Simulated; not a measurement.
# P2F12Sr2, a composed functional: a self-consistent calculation at fixed positions

Program: an electronic-structure code (development build), plane waves with its own PAW datasets. The cell is a slab in vacuum. It was generated, and needn't be a real material.

## Input

Lengths are in Å, energies in eV and positions fractional. Keys for the starting density, mixing and convergence are left out.

```yaml
crystal:
  lattice:
    - [6.837989, 0.0, 0.0]
    - [-0.857463, 4.924886, 0.0]
    - [0.0, 0.0, 23.74222317]
  atoms:
    - { symbol: P, position: [0.102213, 0.006381, 0.37030437] }
    - { symbol: P, position: [0.603879, 0.008694, 0.53185144] }
    - { symbol: F, position: [0.5546, 0.725927, 0.47865609] }
    - { symbol: F, position: [0.059281, 0.730339, 0.64198803] }
    - { symbol: F, position: [0.854764, 0.113082, 0.35801197] }
    - { symbol: F, position: [0.356385, 0.111038, 0.51956472] }
    - { symbol: F, position: [0.012136, 0.798403, 0.43215775] }
    - { symbol: F, position: [0.519071, 0.804974, 0.59357058] }
    - { symbol: F, position: [0.15627, 0.283861, 0.42029149] }
    - { symbol: F, position: [0.661282, 0.297398, 0.58154168] }
    - { symbol: F, position: [0.346406, 0.897614, 0.38206337] }
    - { symbol: F, position: [0.851359, 0.913293, 0.54321767] }
    - { symbol: F, position: [0.690922, 0.21675, 0.46798946] }
    - { symbol: F, position: [0.204331, 0.227738, 0.6290564] }
    - { symbol: Sr, position: [0.598552, 0.499949, 0.36999044] }
    - { symbol: Sr, position: [0.099527, 0.515451, 0.5297157] }
kpoints:
  mp_grid: { grid: [3, 4, 1], shift: [0.5, 0.5, 0.0] }
magnetization:
  spin_polarized: false
scf:
  occupations: { method: fermi_dirac, width: 0.0217 }
  lower_state_search: "off"
hamiltonian:
  pseudopotentials: { kind: paw }
  xc: { exchange: r2scan, correlation: pbe }
efield:
  axis: 3
  dipole_correction: true
  amplitude: 0.173
basis:
  ecutwfc: 500
```

## Result

- Free energy: -18344.0457 eV per cell, -1146.5029 eV per atom (its zero depends on the PAW datasets)
- Energy extrapolated to zero smearing: -18344.0373 eV per cell
- Valence electrons: 114
- k-points at the start of the run: 6
- Spin: not polarised

Electrons near each atom are the smooth valence density's integral over a sphere (radii in Å: P 1.39, F 0.96, Sr 1.40). The spheres may overlap, only waves up to 11 Å⁻¹ are summed, and the values aren't ionic charges.

| Atom | Electrons |
|---|---|
| P 1 | 5.19 |
| P 2 | 5.63 |
| F 3 | 6.71 |
| F 4 | 6.45 |
| F 5 | 6.74 |
| F 6 | 6.70 |
| F 7 | 6.73 |
| F 8 | 6.63 |
| F 9 | 6.73 |
| F 10 | 6.64 |
| F 11 | 6.74 |
| F 12 | 6.69 |
| F 13 | 6.71 |
| F 14 | 6.47 |
| Sr 15 | 7.80 |
| Sr 16 | 7.80 |

Long-wave Fourier components of the smooth valence density, as its integral over the cell times exp(-iG·r), in electrons:

| h k l | d, Å | Re | Im |
|---|---|---|---|
| 0 0 1 | 23.742 | -94.8 | -5.87 |
| 0 0 2 | 11.871 | 49.1 | 6.53 |
| 0 0 3 | 7.914 | -3.16 | -1.37 |
| 1 0 0 | 6.737 | 0.08 | -0.38 |
| 1 0 1 | 6.481 | 5.62 | -0.49 |
| 1 0 -1 | 6.481 | -1.65 | -1.51 |
| 0 0 4 | 5.936 | -20.7 | -5.70 |
| 1 0 2 | 5.859 | -8.62 | 5.71 |
| 1 0 -2 | 5.859 | -3.81 | 2.90 |
| 1 0 3 | 5.130 | 4.58 | -13.0 |
| 1 0 -3 | 5.130 | 12.5 | -1.82 |
| 0 1 0 | 4.925 | 14.4 | -1.02 |
| 0 1 1 | 4.822 | -14.7 | -2.47 |
| 0 1 -1 | 4.822 | -9.13 | 4.08 |

This state isn't known to be the ground state.
